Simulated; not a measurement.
# PtRb2Cl6, r2SCAN: a self-consistent calculation at fixed positions

Program: an electronic-structure code (development build), plane waves with its own PAW datasets. The cell is a known structure type with other elements put in, then strained and with its atoms displaced. It was generated, and needn't be a real material.

## Input

Lengths are in Å, energies in eV and positions fractional. Keys for the starting density, mixing and convergence are left out.

```yaml
crystal:
  lattice:
    - [0.020969, 5.101971, 5.12915]
    - [5.033012, 0.127724, 5.022395]
    - [5.132198, 5.094401, 0.028539]
  atoms:
    - { symbol: Pt, position: [0.002385, 0.01936, 0.980506] }
    - { symbol: Rb, position: [0.255744, 0.24036, 0.248389] }
    - { symbol: Rb, position: [0.749158, 0.745238, 0.756212] }
    - { symbol: Cl, position: [0.772382, 0.234927, 0.228612] }
    - { symbol: Cl, position: [0.244788, 0.747196, 0.242282] }
    - { symbol: Cl, position: [0.246136, 0.771717, 0.743962] }
    - { symbol: Cl, position: [0.755222, 0.249698, 0.746816] }
    - { symbol: Cl, position: [0.251954, 0.240825, 0.751305] }
    - { symbol: Cl, position: [0.770738, 0.763228, 0.224102] }
kpoints:
  mp_grid: { grid: [3, 3, 3], shift: [0.5, 0.5, 0.0] }
magnetization:
  spin_polarized: false
scf:
  occupations: { method: fermi_dirac }
  lower_state_search: "off"
hamiltonian:
  pseudopotentials: { kind: paw }
  xc: r2scan
basis:
  ecutwfc: 500
```

## Result

- Free energy: -25606.7808 eV per cell, -2845.1979 eV per atom (its zero depends on the PAW datasets)
- Energy extrapolated to zero smearing: -25606.7806 eV per cell
- Valence electrons: 78
- k-points at the start of the run: 14
- Spin: not polarised

Electrons near each atom are the smooth valence density's integral over a sphere (radii in Å: Pt 1.40, Rb 1.40, Cl 1.28). The spheres may overlap, only waves up to 11 Å⁻¹ are summed, and the values aren't ionic charges.

| Atom | Electrons |
|---|---|
| Pt 1 | 16.79 |
| Rb 2 | 7.44 |
| Rb 3 | 7.44 |
| Cl 4 | 6.21 |
| Cl 5 | 6.13 |
| Cl 6 | 6.17 |
| Cl 7 | 6.17 |
| Cl 8 | 6.19 |
| Cl 9 | 6.16 |

Long-wave Fourier components of the smooth valence density, as its integral over the cell times exp(-iG·r), in electrons:

| h k l | d, Å | Re | Im |
|---|---|---|---|
| 1 1 1 | 5.906 | 17.3 | -0.17 |
| 1 0 0 | 5.873 | 17.2 | -0.36 |
| 0 0 1 | 5.861 | 17.4 | 1.98 |
| 0 1 0 | 5.710 | 17.5 | -1.82 |
| 0 1 1 | 5.071 | 12.7 | 0.09 |
| 1 1 0 | 5.060 | 12.5 | -2.24 |
| 1 0 1 | 5.032 | 12.5 | 1.97 |
| 2 1 1 | 3.617 | 13.8 | -0.50 |
| 1 1 2 | 3.615 | 13.7 | 0.46 |
| 1 0 -1 | 3.610 | 13.9 | 0.53 |
| 1 2 1 | 3.553 | 13.6 | -0.32 |
| 1 -1 0 | 3.529 | 13.5 | 0.61 |
| 0 1 -1 | 3.521 | 13.1 | -2.29 |
| 0 1 2 | 3.081 | 9.79 | 1.23 |

This state isn't known to be the ground state.
